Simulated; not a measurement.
# CePt2, a composed functional: a self-consistent calculation at fixed positions

Program: an electronic-structure code (development build), plane waves with its own PAW datasets. The cell is a known structure type with other elements put in, at an estimated volume. It was generated, and needn't be a real material.

## Input

Lengths are in Å, energies in eV and positions fractional. Keys for the starting density, mixing and convergence are left out.

```yaml
crystal:
  lattice:
    - [0.0, 0.0, 4.270473]
    - [3.130845, 0.0, 0.0]
    - [1.565423, 4.696268, -2.135236]
  atoms:
    - { symbol: Ce, position: [0.0, 0.0, 0.0] }
    - { symbol: Pt, position: [0.34, 0.66, 0.68] }
    - { symbol: Pt, position: [0.66, 0.34, 0.32] }
kpoints:
  mp_grid: { grid: [3, 4, 2], shift: [0, 0, 0] }
magnetization:
  spin_polarized: false
scf:
  occupations: { method: fermi_dirac }
hamiltonian:
  pseudopotentials: { kind: paw }
  xc:
    exchange: pbe
    correlation: pbe
    exx: { coeff: 0.433, omega: 0.204 }
basis:
  ecutwfc: 420
```

## Result

The hybrid ran on the mesh above. Its free energy and density were then corrected to a 5×6×4 mesh, by adding the change that a PBE run showed between the two meshes.

- Free energy: -31636.9883 eV per cell, -10545.6628 eV per atom (its zero depends on the PAW datasets)
- Valence electrons: 48
- k-points at the start of the run: 14
- Spin: not polarised

Electrons near each atom are the smooth valence density's integral over a sphere (radii in Å: Ce 1.40, Pt 1.40). The spheres may overlap, only waves up to 11 Å⁻¹ are summed, and the values aren't ionic charges.

| Atom | Electrons |
|---|---|
| Ce 1 | 9.20 |
| Pt 2 | 16.92 |
| Pt 3 | 16.92 |

Long-wave Fourier components of the smooth valence density, as its integral over the cell times exp(-iG·r), in electrons:

| h k l | d, Å | Re | Im |
|---|---|---|---|
| 0 0 1 | 4.696 | -4.68 | 0.00 |
| 1 0 0 | 3.888 | -7.90 | 0.00 |
| 1 0 -1 | 3.888 | -7.91 | 0.00 |
| 0 1 0 | 2.970 | -7.38 | 0.00 |
| 0 1 1 | 2.970 | -7.38 | 0.00 |
| 1 0 1 | 2.525 | 20.9 | 0.00 |
| 1 0 -2 | 2.525 | 20.8 | 0.00 |
| 1 1 0 | 2.525 | 21.0 | 0.00 |
| 1 -1 -1 | 2.525 | 21.0 | 0.00 |
| 0 0 2 | 2.348 | -8.15 | 0.00 |
| 1 1 1 | 2.224 | -4.39 | 0.00 |
| 1 1 -1 | 2.224 | -4.39 | 0.00 |
| 1 -1 0 | 2.224 | -4.40 | 0.00 |
| 1 -1 -2 | 2.224 | -4.40 | 0.00 |

This state isn't known to be the ground state.
